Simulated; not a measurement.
# Rb2Gd2Zn2W6, PBE: a self-consistent calculation at fixed positions

Program: an electronic-structure code (development build), plane waves with its own PAW datasets. The cell is a known structure type with other elements put in, at an estimated volume. It was generated, and needn't be a real material.

## Input

Lengths are in Å, energies in eV and positions fractional. Keys for the starting density, mixing and convergence are left out.

```yaml
crystal:
  lattice:
    - [3.926444, 0.0, 0.0]
    - [1.963222, -7.424959, 0.0]
    - [0.0, 0.0, -10.369886]
  atoms:
    - { symbol: Rb, position: [0.74062, 0.51876, 0.75] }
    - { symbol: Rb, position: [0.25938, 0.48124, 0.25] }
    - { symbol: Gd, position: [0.0, 0.0, 0.0] }
    - { symbol: Gd, position: [0.0, 0.0, 0.5] }
    - { symbol: Zn, position: [0.4595, 0.081, 0.75] }
    - { symbol: Zn, position: [0.5405, 0.919, 0.25] }
    - { symbol: W, position: [0.38022, 0.23956, 0.93982] }
    - { symbol: W, position: [0.61978, 0.76044, 0.43982] }
    - { symbol: W, position: [0.61978, 0.76044, 0.06018] }
    - { symbol: W, position: [0.38022, 0.23956, 0.56018] }
    - { symbol: W, position: [0.05448, 0.89104, 0.75] }
    - { symbol: W, position: [0.94552, 0.10896, 0.25] }
kpoints:
  mp_grid: { grid: [5, 3, 2], shift: [0.0, 0.5, 0.0] }
magnetization:
  spin_polarized: false
scf:
  occupations: { method: fermi_dirac }
  lower_state_search: "off"
hamiltonian:
  pseudopotentials: { kind: paw }
  xc: pbe
basis:
  ecutwfc: 420
```

## Result

- Free energy: -94103.3136 eV per cell, -7841.9428 eV per atom (its zero depends on the PAW datasets)
- Energy extrapolated to zero smearing: -94102.6565 eV per cell
- Valence electrons: 162
- k-points at the start of the run: 16
- Spin: not polarised

Electrons near each atom are the smooth valence density's integral over a sphere (radii in Å: Rb 1.40, Gd 1.40, Zn 1.40, W 1.40). The spheres may overlap, only waves up to 11 Å⁻¹ are summed, and the values aren't ionic charges.

| Atom | Electrons |
|---|---|
| Rb 1 | 7.53 |
| Rb 2 | 7.53 |
| Gd 3 | 16.52 |
| Gd 4 | 16.52 |
| Zn 5 | 12.26 |
| Zn 6 | 12.26 |
| W 7 | 12.26 |
| W 8 | 12.26 |
| W 9 | 12.26 |
| W 10 | 12.26 |
| W 11 | 12.33 |
| W 12 | 12.33 |

Long-wave Fourier components of the smooth valence density, as its integral over the cell times exp(-iG·r), in electrons:

| h k l | d, Å | Re | Im |
|---|---|---|---|
| 0 1 0 | 7.425 | 59.5 | 0.00 |
| 0 1 1 | 6.037 | 11.4 | 0.00 |
| 0 1 -1 | 6.037 | -11.4 | 0.00 |
| 0 0 2 | 5.185 | 5.28 | 0.00 |
| 0 1 2 | 4.251 | 7.95 | 0.00 |
| 0 1 -2 | 4.251 | 7.95 | 0.00 |
| 1 0 0 | 3.796 | -3.14 | 0.00 |
| 1 1 0 | 3.796 | -3.14 | 0.00 |
| 0 2 0 | 3.712 | 13.0 | 0.00 |
| 1 0 1 | 3.565 | 9.05 | 0.00 |
| 1 0 -1 | 3.565 | -9.05 | 0.00 |
| 1 1 1 | 3.565 | -9.05 | 0.00 |
| 1 1 -1 | 3.565 | 9.05 | 0.00 |
| 0 2 1 | 3.495 | 2.87 | 0.00 |

This state isn't known to be the ground state.
